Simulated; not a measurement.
# Ga2Te4Si2, r2SCAN: a self-consistent calculation at fixed positions

Program: an electronic-structure code (development build), plane waves with its own PAW datasets. The cell is a known structure type with other elements put in, at an estimated volume, with no exact symmetry. It was generated, and needn't be a real material.

## Input

Lengths are in Å, energies in eV and positions fractional. Keys for the starting density, mixing and convergence are left out.

```yaml
crystal:
  lattice:
    - [0.00249793, -0.13995295, 6.64380721]
    - [4.07164645, -4.15787045, 3.40935564]
    - [3.98203774, 4.07075867, -3.40628878]
  atoms:
    - { symbol: Ga, position: [0.728233, 0.477783, 0.48129] }
    - { symbol: Ga, position: [0.265055, 0.506492, 0.517578] }
    - { symbol: Te, position: [0.666662, 0.503444, 0.832448] }
    - { symbol: Te, position: [0.158719, 0.178794, 0.506756] }
    - { symbol: Te, position: [0.293754, 0.502967, 0.133678] }
    - { symbol: Te, position: [0.850393, 0.797989, 0.512225] }
    - { symbol: Si, position: [0.308502, 0.965256, 0.035269] }
    - { symbol: Si, position: [0.749594, 0.988161, 0.957748] }
kpoints:
  mp_grid: { grid: [4, 3, 3], shift: [0.0, 0.5, 0.5] }
magnetization:
  spin_polarized: false
scf:
  occupations: { method: fermi_dirac }
  lower_state_search: "off"
hamiltonian:
  pseudopotentials: { kind: paw }
  xc: r2scan
basis:
  ecutwfc: 500
```

## Result

- Free energy: -36834.5031 eV per cell, -4604.3129 eV per atom (its zero depends on the PAW datasets)
- Energy extrapolated to zero smearing: -36834.4375 eV per cell
- Valence electrons: 98
- k-points at the start of the run: 19
- Spin: not polarised

Electrons near each atom are the smooth valence density's integral over a sphere (radii in Å: Ga 1.40, Te 1.40, Si 1.40). The spheres may overlap, only waves up to 11 Å⁻¹ are summed, and the values aren't ionic charges.

| Atom | Electrons |
|---|---|
| Ga 1 | 12.34 |
| Ga 2 | 12.43 |
| Te 3 | 14.26 |
| Te 4 | 14.20 |
| Te 5 | 14.14 |
| Te 6 | 14.23 |
| Si 7 | 2.59 |
| Si 8 | 2.59 |

Long-wave Fourier components of the smooth valence density, as its integral over the cell times exp(-iG·r), in electrons:

| h k l | d, Å | Re | Im |
|---|---|---|---|
| 0 1 0 | 5.767 | -34.6 | 0.90 |
| 0 0 1 | 5.644 | -28.7 | 3.29 |
| 1 1 -1 | 5.240 | -0.11 | 1.44 |
| 1 1 0 | 5.123 | -0.53 | 0.73 |
| 1 0 -1 | 5.122 | -0.52 | -0.23 |
| 1 0 0 | 5.027 | 1.22 | -1.58 |
| 0 1 -1 | 4.041 | 2.72 | 2.01 |
| 0 1 1 | 4.026 | 1.47 | 0.37 |
| 2 1 -1 | 3.320 | 19.7 | 2.95 |
| 1 2 -1 | 3.247 | 33.5 | 3.64 |
| 1 2 0 | 3.215 | -32.5 | -3.54 |
| 1 1 -2 | 3.202 | -30.8 | 0.16 |
| 1 0 -2 | 3.171 | 32.8 | -0.88 |
| 1 -1 -1 | 3.163 | -27.8 | 0.34 |

This state isn't known to be the ground state.
